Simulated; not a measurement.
# AgNMn3, r2SCAN: a self-consistent calculation at fixed positions

Program: an electronic-structure code (development build), plane waves with its own PAW datasets. The cell matches entry 1509463 of the Crystallography Open Database, at 1.032 times its volume per atom.

## Input

Lengths are in Å, energies in eV and positions fractional. Keys for the starting density, mixing and convergence are left out.

```yaml
crystal:
  lattice:
    - [4.062278, 0.0, 0.0]
    - [0.0, 4.062278, 0.0]
    - [0.0, 0.0, 4.062278]
  atoms:
    - { symbol: Ag, position: [0.0, 0.0, 0.0] }
    - { symbol: "N", position: [0.5, 0.5, 0.5] }
    - { symbol: Mn, position: [0.0, 0.5, 0.5] }
    - { symbol: Mn, position: [0.5, 0.0, 0.5] }
    - { symbol: Mn, position: [0.5, 0.5, 0.0] }
kpoints:
  mp_grid: { grid: [5, 5, 5], shift: [0.5, 0.5, 0.5] }
magnetization:
  spin_polarized: false
scf:
  occupations: { method: fermi_dirac }
  lower_state_search: "off"
hamiltonian:
  pseudopotentials: { kind: paw }
  xc: r2scan
basis:
  ecutwfc: 500
```

## Result

- Free energy: -19697.1383 eV per cell, -3939.4277 eV per atom (its zero depends on the PAW datasets)
- Energy extrapolated to zero smearing: -19696.9932 eV per cell
- Valence electrons: 69
- k-points at the start of the run: 10
- Spin: not polarised

Electrons near each atom are the smooth valence density's integral over a sphere (radii in Å: Ag 1.40, N 1.02, Mn 1.40). The spheres may overlap, only waves up to 11 Å⁻¹ are summed, and the values aren't ionic charges.

| Atom | Electrons |
|---|---|
| Ag 1 | 18.14 |
| N 2 | 4.98 |
| Mn 3 | 14.53 |
| Mn 4 | 14.53 |
| Mn 5 | 14.53 |

Long-wave Fourier components of the smooth valence density, as its integral over the cell times exp(-iG·r), in electrons:

| h k l | d, Å | Re | Im |
|---|---|---|---|
| 0 0 1 | 4.062 | -0.97 | 0.00 |
| 0 1 0 | 4.062 | -0.97 | 0.00 |
| 1 0 0 | 4.062 | -0.97 | 0.00 |
| 0 1 1 | 2.873 | 5.31 | 0.00 |
| 0 1 -1 | 2.873 | 5.31 | 0.00 |
| 1 0 1 | 2.873 | 5.31 | 0.00 |
| 1 0 -1 | 2.873 | 5.31 | 0.00 |
| 1 1 0 | 2.873 | 5.31 | 0.00 |
| 1 -1 0 | 2.873 | 5.31 | 0.00 |
| 1 1 1 | 2.345 | 33.4 | 0.00 |
| 1 1 -1 | 2.345 | 33.4 | 0.00 |
| 1 -1 1 | 2.345 | 33.4 | 0.00 |
| 1 -1 -1 | 2.345 | 33.4 | 0.00 |
| 0 0 2 | 2.031 | 33.4 | 0.00 |

This state isn't known to be the ground state.
